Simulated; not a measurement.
# Cu2S2, PBE +U: a self-consistent calculation at fixed positions

Program: an electronic-structure code (development build), plane waves with its own PAW datasets. The cell is a known structure type with other elements put in, at an estimated volume. It was generated, and needn't be a real material.

## Input

Lengths are in Å, energies in eV and positions fractional. Keys for the starting density, mixing and convergence are left out.

```yaml
crystal:
  lattice:
    - [2.67023619, 2.67023619, 0.0]
    - [-2.67023619, 2.67023619, 0.0]
    - [0.0, 0.0, 5.34047239]
  atoms:
    - { symbol: Cu, position: [0.0, 0.0, 0.0], spin: 1.0 }
    - { symbol: Cu, position: [0.5, 0.5, 0.5], spin: 1.0 }
    - { symbol: S, position: [0.5, 0.0, 0.25] }
    - { symbol: S, position: [0.0, 0.5, 0.75] }
kpoints:
  mp_grid: { grid: [5, 5, 4], shift: [0.0, 0.0, 0.0] }
magnetization:
  spin_polarized: true
scf:
  occupations: { method: fermi_dirac }
hamiltonian:
  pseudopotentials: { kind: paw }
  xc: pbe
  hubbard:
    projectors: all-electron-ortho-atomic
    sites: [{ species: Cu, l: d, u_eff: 6.23 }]
basis:
  ecutwfc: 420
```

## Result

- Free energy: -15053.2494 eV per cell, -3763.3124 eV per atom (its zero depends on the PAW datasets)
- Energy extrapolated to zero smearing: -15053.1915 eV per cell
- Valence electrons: 50
- k-points at the start of the run: 18
- Spin: collinear, with every site's spin moment under 0.01 μB

Electrons near each atom are the smooth valence density's integral over a sphere (radii in Å: Cu 1.40, S 1.32). The spheres may overlap, only waves up to 11 Å⁻¹ are summed, and the values aren't ionic charges.

| Atom | Electrons |
|---|---|
| Cu 1 | 18.74 |
| Cu 2 | 18.74 |
| S 3 | 5.26 |
| S 4 | 5.26 |

Long-wave Fourier components of the smooth valence density, as its integral over the cell times exp(-iG·r), in electrons:

| h k l | d, Å | Re | Im |
|---|---|---|---|
| 0 1 1 | 3.083 | 29.5 | -5.35 |
| 0 1 -1 | 3.083 | 29.5 | 5.35 |
| 1 0 1 | 3.083 | 29.5 | 5.35 |
| 1 0 -1 | 3.083 | 29.5 | -5.35 |
| 0 0 2 | 2.670 | 23.4 | 0.00 |
| 1 1 0 | 2.670 | 23.5 | 0.00 |
| 1 -1 0 | 2.670 | 23.5 | 0.00 |
| 1 1 2 | 1.888 | 23.0 | 0.00 |
| 1 1 -2 | 1.888 | 23.0 | 0.00 |
| 1 -1 2 | 1.888 | 23.0 | 0.00 |
| 1 -1 -2 | 1.888 | 23.0 | 0.00 |
| 0 2 0 | 1.888 | 22.9 | 0.00 |
| 2 0 0 | 1.888 | 22.9 | 0.00 |
| 0 1 3 | 1.610 | 18.6 | 0.23 |

This state isn't known to be the ground state.
